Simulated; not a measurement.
# WC, r2SCAN0: a self-consistent calculation at fixed positions

Program: an electronic-structure code (development build), plane waves with its own PAW datasets. The cell is strained, with displaced atoms. It was generated, and needn't be a real material.

## Input

Lengths are in Å, energies in eV and positions fractional. Keys for the starting density, mixing and convergence are left out.

```yaml
crystal:
  lattice:
    - [2.862461, -0.01301, -0.009483]
    - [-1.442497, 2.510514, 0.010999]
    - [-0.009258, 0.007055, 2.824574]
  atoms:
    - { symbol: W, position: [0.021953, 0.039813, 0.995301] }
    - { symbol: C, position: [0.65439, 0.35949, 0.497534] }
kpoints:
  mp_grid: { grid: [5, 5, 4], shift: [0, 0, 0] }
magnetization:
  spin_polarized: false
scf:
  occupations: { method: fermi_dirac, width: 0.0374 }
hamiltonian:
  pseudopotentials: { kind: paw }
  xc: r2scan0
basis:
  ecutwfc: 500
```

## Result

The hybrid ran on the mesh above. Its free energy and density were then corrected to a 7×7×6 mesh, by adding the change that an r2SCAN run showed between the two meshes.

- Free energy: -10644.9990 eV per cell, -5322.4995 eV per atom (its zero depends on the PAW datasets)
- Valence electrons: 18
- k-points at the start of the run: 51
- Spin: not polarised

Electrons near each atom are the smooth valence density's integral over a sphere (radii in Å: W 1.40, C 1.06). The spheres may overlap, only waves up to 11 Å⁻¹ are summed, and the values aren't ionic charges.

| Atom | Electrons |
|---|---|
| W 1 | 13.08 |
| C 2 | 4.18 |

Long-wave Fourier components of the smooth valence density, as its integral over the cell times exp(-iG·r), in electrons:

| h k l | d, Å | Re | Im |
|---|---|---|---|
| 0 0 1 | 2.825 | 4.56 | 0.17 |
| 0 1 0 | 2.504 | 4.37 | -2.86 |
| 1 -1 0 | 2.495 | 5.16 | -1.15 |
| 1 0 0 | 2.475 | 4.50 | 0.72 |
| 0 1 1 | 1.878 | 3.93 | 0.10 |
| 1 -1 -1 | 1.877 | 3.64 | 1.29 |
| 0 1 -1 | 1.869 | 3.85 | -0.11 |
| 1 0 -1 | 1.865 | 3.80 | -1.41 |
| 1 -1 1 | 1.862 | 3.51 | 1.46 |
| 1 0 1 | 1.859 | 3.82 | -1.19 |
| 1 -2 0 | 1.448 | 1.90 | 0.74 |
| 1 1 0 | 1.436 | 1.81 | -0.60 |
| 2 -1 0 | 1.431 | 1.88 | 0.10 |
| 0 0 2 | 1.412 | 1.80 | 0.09 |

This state isn't known to be the ground state.
